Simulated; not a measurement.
# Nd2Ge6Cr2, PBE: a self-consistent calculation at fixed positions

Program: an electronic-structure code (development build), plane waves with its own PAW datasets. The cell is strained, with displaced atoms. It was generated, and needn't be a real material.

## Input

Lengths are in Å, energies in eV and positions fractional. Keys for the starting density, mixing and convergence are left out.

```yaml
crystal:
  lattice:
    - [5.905139, 0.030546, 0.058183]
    - [-2.926116, 5.329098, -0.023768]
    - [0.054051, 0.00571, 5.526168]
  atoms:
    - { symbol: Nd, position: [0.325332, 0.654726, 0.730575] }
    - { symbol: Nd, position: [0.615675, 0.284824, 0.242838] }
    - { symbol: Ge, position: [0.201203, 0.39218, 0.27085] }
    - { symbol: Ge, position: [0.790235, 0.184248, 0.797785] }
    - { symbol: Ge, position: [0.624773, 0.786057, 0.23676] }
    - { symbol: Ge, position: [0.794086, 0.592977, 0.739614] }
    - { symbol: Ge, position: [0.196066, 0.788528, 0.232339] }
    - { symbol: Ge, position: [0.391261, 0.211596, 0.771022] }
    - { symbol: Cr, position: [0.989992, 0.018399, 0.993487] }
    - { symbol: Cr, position: [0.00265, 0.998419, 0.498962] }
kpoints:
  mp_grid: { grid: [4, 4, 3], shift: [0.5, 0.0, 0.0] }
magnetization:
  spin_polarized: false
scf:
  occupations: { method: fermi_dirac }
  lower_state_search: "off"
hamiltonian:
  pseudopotentials: { kind: paw }
  xc: pbe
basis:
  ecutwfc: 420
```

## Result

- Free energy: -47187.2733 eV per cell, -4718.7273 eV per atom (its zero depends on the PAW datasets)
- Energy extrapolated to zero smearing: -47186.6939 eV per cell
- Valence electrons: 140
- k-points at the start of the run: 24
- Spin: not polarised

Electrons near each atom are the smooth valence density's integral over a sphere (radii in Å: Nd 1.40, Ge 1.40, Cr 1.40). The spheres may overlap, only waves up to 11 Å⁻¹ are summed, and the values aren't ionic charges.

| Atom | Electrons |
|---|---|
| Nd 1 | 11.68 |
| Nd 2 | 11.72 |
| Ge 3 | 13.31 |
| Ge 4 | 13.43 |
| Ge 5 | 13.33 |
| Ge 6 | 13.19 |
| Ge 7 | 13.22 |
| Ge 8 | 13.37 |
| Cr 9 | 13.87 |
| Cr 10 | 13.57 |

Long-wave Fourier components of the smooth valence density, as its integral over the cell times exp(-iG·r), in electrons:

| h k l | d, Å | Re | Im |
|---|---|---|---|
| 0 0 1 | 5.525 | 4.40 | -0.12 |
| 0 1 0 | 5.344 | 9.81 | -3.15 |
| 1 0 0 | 5.190 | 7.55 | -0.54 |
| 1 -1 0 | 5.146 | 13.8 | 1.79 |
| 0 1 1 | 3.845 | 17.5 | -5.98 |
| 0 1 -1 | 3.838 | -8.92 | -2.92 |
| 1 0 1 | 3.818 | -14.6 | 5.41 |
| 1 -1 1 | 3.797 | 9.18 | 0.70 |
| 1 0 -1 | 3.749 | 12.6 | 3.51 |
| 1 -1 -1 | 3.736 | -15.3 | 1.53 |
| 1 1 0 | 3.064 | 18.8 | 6.51 |
| 1 -2 0 | 3.037 | 18.5 | 1.94 |
| 2 -1 0 | 2.952 | 16.5 | 5.79 |
| 0 0 2 | 2.763 | -46.2 | 4.18 |

This state isn't known to be the ground state.
